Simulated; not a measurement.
# HfSnPd, HSE06: a self-consistent calculation at fixed positions

Program: an electronic-structure code (development build), plane waves with its own PAW datasets. The cell is a known structure type with other elements put in, at an estimated volume. It was generated, and needn't be a real material.

## Input

Lengths are in Å, energies in eV and positions fractional. Keys for the starting density, mixing and convergence are left out.

```yaml
crystal:
  lattice:
    - [0.0, 3.212814, 3.212814]
    - [3.212814, 0.0, 3.212814]
    - [3.212814, 3.212814, 0.0]
  atoms:
    - { symbol: Hf, position: [0.0, 0.0, 0.0] }
    - { symbol: Sn, position: [0.25, 0.25, 0.25] }
    - { symbol: Pd, position: [0.5, 0.5, 0.5] }
kpoints:
  mp_grid: { grid: [3, 3, 3], shift: [0, 0, 0] }
magnetization:
  spin_polarized: false
scf:
  occupations: { method: cold, width: 0.0303 }
hamiltonian:
  pseudopotentials: { kind: paw }
  xc: hse06
basis:
  ecutwfc: 420
```

## Result

The hybrid ran on the mesh above. Its free energy and density were then corrected to a 5×5×5 mesh, by adding the change that a PBE run showed between the two meshes.

- Free energy: -28725.9237 eV per cell, -9575.3079 eV per atom (its zero depends on the PAW datasets)
- Valence electrons: 58
- k-points at the start of the run: 4
- Spin: not polarised

Electrons near each atom are the smooth valence density's integral over a sphere (radii in Å: Hf 1.40, Sn 1.40, Pd 1.40). The spheres may overlap, only waves up to 11 Å⁻¹ are summed, and the values aren't ionic charges.

| Atom | Electrons |
|---|---|
| Hf 1 | 23.78 |
| Sn 2 | 12.70 |
| Pd 3 | 17.35 |

Long-wave Fourier components of the smooth valence density, as its integral over the cell times exp(-iG·r), in electrons:

| h k l | d, Å | Re | Im |
|---|---|---|---|
| 0 0 1 | 3.710 | 5.97 | -9.62 |
| 0 1 0 | 3.710 | 5.97 | -9.62 |
| 1 0 0 | 3.710 | 5.97 | -9.62 |
| 1 1 1 | 3.710 | 5.97 | 9.62 |
| 0 1 1 | 3.213 | 21.6 | 0.00 |
| 1 0 1 | 3.213 | 21.6 | 0.00 |
| 1 1 0 | 3.213 | 21.6 | 0.00 |
| 1 -1 0 | 2.272 | 28.8 | 0.00 |
| 0 1 -1 | 2.272 | 28.8 | 0.00 |
| 1 0 -1 | 2.272 | 28.8 | 0.00 |
| 1 1 2 | 2.272 | 28.8 | 0.00 |
| 1 2 1 | 2.272 | 28.8 | 0.00 |
| 2 1 1 | 2.272 | 28.8 | 0.00 |
| 0 1 2 | 1.937 | 4.70 | 4.89 |

This state isn't known to be the ground state.
